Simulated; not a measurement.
# TmSi2Ru2, a composed functional +U: a self-consistent calculation at fixed positions

Program: an electronic-structure code (development build), plane waves with its own PAW datasets. The cell is strained, with displaced atoms. It was generated, and needn't be a real material.

## Input

Lengths are in Å, energies in eV and positions fractional. Keys for the starting density, mixing and convergence are left out.

```yaml
crystal:
  lattice:
    - [-0.013126, 4.099685, 0.001602]
    - [4.181397, -0.013126, 0.026046]
    - [2.054368, 2.041449, -4.813811]
  atoms:
    - { symbol: Tm, position: [0.014153, 0.022229, 0.991539] }
    - { symbol: Si, position: [0.426441, 0.379065, 0.224776] }
    - { symbol: Si, position: [0.621142, 0.603642, 0.765533] }
    - { symbol: Ru, position: [0.773667, 0.25453, 0.517543] }
    - { symbol: Ru, position: [0.278838, 0.746269, 0.504108] }
kpoints:
  mp_grid: { grid: [5, 5, 4], shift: [0.5, 0.0, 0.0] }
magnetization:
  spin_polarized: false
scf:
  occupations: { method: fermi_dirac }
hamiltonian:
  pseudopotentials: { kind: paw }
  xc: { exchange: { b88: 0.25, rpw86: 0.75 }, correlation: lda }
  hubbard:
    projectors: all-electron-ortho-atomic
    sites: [{ species: Tm, l: f, u_eff: 3.11 }]
basis:
  ecutwfc: 420
```

## Result

- Free energy: -26299.6093 eV per cell, -5259.9219 eV per atom (its zero depends on the PAW datasets)
- Energy extrapolated to zero smearing: -26299.4942 eV per cell
- Valence electrons: 63
- k-points at the start of the run: 51
- Spin: not polarised

Electrons near each atom are the smooth valence density's integral over a sphere (radii in Å: Tm 1.40, Si 1.40, Ru 1.40). The spheres may overlap, only waves up to 11 Å⁻¹ are summed, and the values aren't ionic charges.

| Atom | Electrons |
|---|---|
| Tm 1 | 20.94 |
| Si 2 | 3.91 |
| Si 3 | 4.18 |
| Ru 4 | 15.40 |
| Ru 5 | 15.40 |

Eigenvalues of the Hubbard occupation matrices (for one spin):

- Tm 1 4f: 0.38 0.99 0.99 1.00 1.00 1.00 1.00

Long-wave Fourier components of the smooth valence density, as the integral over the cell of the density times exp(-iG·r), in electrons:

| h k l | d, Å | Re | Im |
|---|---|---|---|
| 0 0 1 | 4.827 | -6.13 | 2.85 |
| 0 1 0 | 3.854 | 14.2 | -2.66 |
| 0 1 1 | 3.820 | 16.6 | -1.91 |
| 1 0 0 | 3.775 | 14.2 | -1.04 |
| 1 0 1 | 3.772 | 14.6 | -0.19 |
| 1 -1 0 | 2.937 | -1.09 | 3.44 |
| 1 1 1 | 2.918 | -0.97 | 1.60 |
| 0 1 -1 | 2.566 | 14.5 | -2.73 |
| 0 1 2 | 2.535 | 13.1 | -0.14 |
| 1 0 -1 | 2.532 | 15.6 | -2.19 |
| 1 0 2 | 2.530 | 16.0 | -0.16 |
| 1 -1 1 | 2.518 | 29.8 | -2.24 |
| 1 1 0 | 2.507 | 29.9 | -5.92 |
| 1 -1 -1 | 2.500 | 30.2 | -1.60 |

This state isn't known to be the ground state. Spin polarisation was switched off, and a magnetic state may lie much lower.
